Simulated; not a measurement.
# OFe3B2, PBE: a self-consistent calculation at fixed positions

Program: an electronic-structure code (development build), plane waves with its own PAW datasets. The cell is a known structure type with other elements put in, then strained and with its atoms displaced. It was generated, and needn't be a real material.

## Input

Lengths are in Å, energies in eV and positions fractional. Keys for the starting density, mixing and convergence are left out.

```yaml
crystal:
  lattice:
    - [2.242639, 3.94777, -0.000959]
    - [-2.36415, 4.017924, -0.021652]
    - [0.012278, -0.007746, 2.741889]
  atoms:
    - { symbol: O, position: [0.017023, 0.939643, 0.038425] }
    - { symbol: Fe, position: [0.521912, 0.490648, 0.46922] }
    - { symbol: Fe, position: [0.535019, 0.956691, 0.541475] }
    - { symbol: Fe, position: [0.01879, 0.456353, 0.46097] }
    - { symbol: B, position: [0.328763, 0.33613, 0.021742] }
    - { symbol: B, position: [0.691046, 0.665605, 0.998039] }
kpoints:
  mp_grid: { grid: [5, 5, 7], shift: [0.0, 0.0, 0.5] }
magnetization:
  spin_polarized: false
scf:
  occupations: { method: fermi_dirac }
  lower_state_search: "off"
hamiltonian:
  pseudopotentials: { kind: paw }
  xc: pbe
basis:
  ecutwfc: 420
```

## Result

- Free energy: -14312.2231 eV per cell, -2385.3705 eV per atom (its zero depends on the PAW datasets)
- Energy extrapolated to zero smearing: -14312.0568 eV per cell
- Valence electrons: 60
- k-points at the start of the run: 88
- Spin: not polarised

Electrons near each atom are the smooth valence density's integral over a sphere (radii in Å: O 0.95, Fe 1.40, B 1.15). The spheres may overlap, only waves up to 11 Å⁻¹ are summed, and the values aren't ionic charges.

| Atom | Electrons |
|---|---|
| O 1 | 5.32 |
| Fe 2 | 17.05 |
| Fe 3 | 17.08 |
| Fe 4 | 17.37 |
| B 5 | 3.85 |
| B 6 | 4.17 |

Long-wave Fourier components of the smooth valence density, as its integral over the cell times exp(-iG·r), in electrons:

| h k l | d, Å | Re | Im |
|---|---|---|---|
| 0 1 0 | 4.040 | -10.5 | 1.11 |
| 1 1 0 | 3.981 | -10.3 | -2.29 |
| 1 0 0 | 3.935 | -9.29 | 2.68 |
| 0 0 1 | 2.742 | -25.1 | -3.08 |
| 1 2 0 | 2.330 | -5.27 | 3.13 |
| 1 -1 0 | 2.303 | -2.92 | 4.57 |
| 0 1 -1 | 2.280 | 12.8 | -3.92 |
| 2 1 0 | 2.270 | -4.15 | 0.49 |
| 1 1 -1 | 2.264 | 11.2 | 6.22 |
| 0 1 1 | 2.258 | 10.3 | 7.45 |
| 1 0 1 | 2.255 | 10.8 | -6.05 |
| 1 1 1 | 2.252 | 11.1 | 0.85 |
| 1 0 -1 | 2.244 | 12.3 | 1.12 |
| 0 2 0 | 2.020 | 24.6 | 11.9 |

This state isn't known to be the ground state.
